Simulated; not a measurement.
# TlS2, r2SCAN: a self-consistent calculation at fixed positions

Program: an electronic-structure code (development build), plane waves with its own PAW datasets. The cell is a crystal's, with a point defect. It was generated, and needn't be a real material.

## Input

Lengths are in Å, energies in eV and positions fractional. Keys for the starting density, mixing and convergence are left out.

```yaml
crystal:
  lattice:
    - [2.055019, 3.56547, 0.009275]
    - [-2.062781, 3.569951, 0.004238]
    - [0.011534, -2.364614, 7.335057]
  atoms:
    - { symbol: Tl, position: [0.525691, 0.476373, 0.498288] }
    - { symbol: S, position: [0.260808, 0.301565, 0.786844] }
    - { symbol: S, position: [0.783127, 0.707507, 0.21489] }
kpoints:
  mp_grid: { grid: [5, 5, 3], shift: [0.5, 0.0, 0.0] }
magnetization:
  spin_polarized: false
scf:
  occupations: { method: fermi_dirac }
  lower_state_search: "off"
hamiltonian:
  pseudopotentials: { kind: paw }
  xc: r2scan
basis:
  ecutwfc: 500
```

## Result

- Free energy: -13267.3780 eV per cell, -4422.4593 eV per atom (its zero depends on the PAW datasets)
- Energy extrapolated to zero smearing: -13267.2925 eV per cell
- Valence electrons: 25
- k-points at the start of the run: 38
- Spin: not polarised

Electrons near each atom are the smooth valence density's integral over a sphere (radii in Å: Tl 1.40, S 1.32). The spheres may overlap, only waves up to 11 Å⁻¹ are summed, and the values aren't ionic charges.

| Atom | Electrons |
|---|---|
| Tl 1 | 11.00 |
| S 2 | 4.83 |
| S 3 | 4.84 |

Long-wave Fourier components of the smooth valence density, as its integral over the cell times exp(-iG·r), in electrons:

| h k l | d, Å | Re | Im |
|---|---|---|---|
| 0 0 1 | 7.340 | -8.98 | -0.14 |
| 0 0 2 | 3.670 | 2.08 | 0.24 |
| 0 1 0 | 3.524 | -9.74 | -1.12 |
| 1 1 -1 | 3.520 | -7.94 | 0.18 |
| 1 0 0 | 3.520 | -7.38 | 1.22 |
| 1 1 0 | 3.398 | 1.86 | 0.90 |
| 0 1 -1 | 3.396 | 1.61 | 1.21 |
| 1 0 -1 | 3.386 | 1.82 | -0.55 |
| 1 0 1 | 2.997 | 11.7 | -1.74 |
| 0 1 1 | 2.995 | 11.2 | 0.95 |
| 1 1 -2 | 2.989 | 11.7 | -0.99 |
| 1 1 1 | 2.777 | -8.07 | 0.32 |
| 0 1 -2 | 2.773 | -6.81 | -0.79 |
| 1 0 -2 | 2.765 | -8.20 | 1.40 |

This state isn't known to be the ground state.
